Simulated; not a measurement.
# V4Yb2, PBE: a self-consistent calculation at fixed positions

Program: an electronic-structure code (development build), plane waves with its own PAW datasets. The cell is a known structure type with other elements put in, at an estimated volume. It was generated, and needn't be a real material.

## Input

Lengths are in Å, energies in eV and positions fractional. Keys for the starting density, mixing and convergence are left out.

```yaml
crystal:
  lattice:
    - [0.0, 3.69431985, 3.69431985]
    - [3.69431985, 0.0, 3.69431985]
    - [3.69431985, 3.69431985, 0.0]
  atoms:
    - { symbol: V, position: [0.625, 0.625, 0.625] }
    - { symbol: V, position: [0.125, 0.625, 0.625] }
    - { symbol: V, position: [0.625, 0.625, 0.125] }
    - { symbol: V, position: [0.625, 0.125, 0.625] }
    - { symbol: Yb, position: [0.0, 0.0, 0.0] }
    - { symbol: Yb, position: [0.25, 0.25, 0.25] }
kpoints:
  mp_grid: { grid: [4, 4, 4], shift: [0.0, 0.0, 0.0] }
magnetization:
  spin_polarized: true
scf:
  occupations: { method: fermi_dirac, width: 0.0549 }
hamiltonian:
  pseudopotentials: { kind: paw }
  xc: pbe
basis:
  ecutwfc: 420
```

## Result

- Free energy: -39236.2826 eV per cell, -6539.3804 eV per atom (its zero depends on the PAW datasets)
- Energy extrapolated to zero smearing: -39236.1974 eV per cell
- Valence electrons: 100
- k-points at the start of the run: 8
- Spin: collinear
- Total spin moment of the cell: about 3.9 μB

Electrons near each atom are the smooth valence density's integral over a sphere (radii in Å: V 1.40, Yb 1.40). The spheres may overlap, only waves up to 11 Å⁻¹ are summed, and the values aren't ionic charges. The spin moments are the program's own, from other spheres that don't overlap.

| Atom | Electrons | Spin moment, μB |
|---|---|---|
| V 1 | 12.42 | 0.57 |
| V 2 | 12.42 | 0.57 |
| V 3 | 12.42 | 0.57 |
| V 4 | 12.42 | 0.57 |
| Yb 5 | 22.29 | 0.32 |
| Yb 6 | 22.29 | 0.32 |

Long-wave Fourier components of the smooth valence density, as its integral over the cell times exp(-iG·r), in electrons:

| h k l | d, Å | Re | Im |
|---|---|---|---|
| 0 1 0 | 4.266 | 4.92 | -4.92 |
| 1 0 0 | 4.266 | 4.92 | -4.92 |
| 1 1 1 | 4.266 | 4.92 | 4.92 |
| 0 0 1 | 4.266 | 4.92 | -4.92 |
| 0 1 -1 | 2.612 | 30.0 | 0.00 |
| 1 0 -1 | 2.612 | 30.0 | 0.00 |
| 1 2 1 | 2.612 | 30.0 | 0.00 |
| 1 -1 0 | 2.612 | 30.0 | 0.00 |
| 2 1 1 | 2.612 | 30.0 | 0.00 |
| 1 1 2 | 2.612 | 30.0 | 0.00 |
| 0 2 1 | 2.228 | 22.2 | 22.2 |
| 2 0 1 | 2.228 | 22.2 | 22.2 |
| 1 1 -1 | 2.228 | 22.2 | -22.2 |
| 1 2 0 | 2.228 | 22.2 | 22.2 |

This state isn't known to be the ground state.
